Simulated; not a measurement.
# V2O6Mg, HSE06: a self-consistent calculation at fixed positions

Program: an electronic-structure code (development build), plane waves with its own PAW datasets. The cell matches entry 1522587 of the Crystallography Open Database, at 1.046 times its volume per atom.

## Input

Lengths are in Å, energies in eV and positions fractional. Keys for the starting density, mixing and convergence are left out.

```yaml
crystal:
  lattice:
    - [0.0, 3.554314, 0.0]
    - [4.708807, -1.777157, 0.0]
    - [2.533692, 0.0, -6.34433]
  atoms:
    - { symbol: V, position: [0.80514, 0.61028, 0.6564] }
    - { symbol: V, position: [0.19486, 0.38972, 0.3436] }
    - { symbol: O, position: [0.9607, 0.9214, 0.7236] }
    - { symbol: O, position: [0.0393, 0.0786, 0.2764] }
    - { symbol: Mg, position: [0.0, 0.0, 0.0] }
    - { symbol: O, position: [0.693, 0.386, 0.4348] }
    - { symbol: O, position: [0.307, 0.614, 0.5652] }
    - { symbol: O, position: [0.6517, 0.3034, 0.8867] }
    - { symbol: O, position: [0.3483, 0.6966, 0.1133] }
kpoints:
  mp_grid: { grid: [3, 3, 2], shift: [0, 0, 0] }
magnetization:
  spin_polarized: false
scf:
  occupations: { method: fermi_dirac }
hamiltonian:
  pseudopotentials: { kind: paw }
  xc: hse06
basis:
  ecutwfc: 420
```

## Result

The hybrid ran on the mesh above. Its free energy and density were then corrected to a 6×4×3 mesh, by adding the change that a PBE run showed between the two meshes.

- Free energy: -11156.1799 eV per cell, -1239.5755 eV per atom (its zero depends on the PAW datasets)
- Valence electrons: 72
- k-points at the start of the run: 8
- Spin: not polarised

Electrons near each atom are the smooth valence density's integral over a sphere (radii in Å: V 1.40, O 0.95, Mg 1.40). The spheres may overlap, only waves up to 11 Å⁻¹ are summed, and the values aren't ionic charges.

| Atom | Electrons |
|---|---|
| V 1 | 14.02 |
| V 2 | 14.02 |
| O 3 | 5.73 |
| O 4 | 5.73 |
| Mg 5 | 9.18 |
| O 6 | 5.78 |
| O 7 | 5.78 |
| O 8 | 5.73 |
| O 9 | 5.73 |

Long-wave Fourier components of the smooth valence density, as its integral over the cell times exp(-iG·r), in electrons:

| h k l | d, Å | Re | Im |
|---|---|---|---|
| 0 0 1 | 6.344 | -7.33 | 0.00 |
| 0 1 1 | 4.454 | 7.89 | 0.00 |
| 0 1 0 | 4.373 | -9.34 | 0.00 |
| 1 0 0 | 3.293 | 13.4 | 0.00 |
| 1 -1 0 | 3.293 | 13.4 | 0.00 |
| 0 1 2 | 3.191 | 23.7 | 0.00 |
| 0 0 2 | 3.172 | -0.45 | 0.00 |
| 1 0 1 | 3.105 | -15.1 | 0.00 |
| 1 -1 -1 | 3.105 | -15.1 | 0.00 |
| 0 1 -1 | 3.103 | 26.7 | 0.00 |
| 1 0 -1 | 2.769 | 17.1 | 0.00 |
| 1 -1 1 | 2.769 | 17.1 | 0.00 |
| 1 0 2 | 2.463 | -3.85 | 0.00 |
| 1 -1 -2 | 2.463 | -3.85 | 0.00 |

This state isn't known to be the ground state.
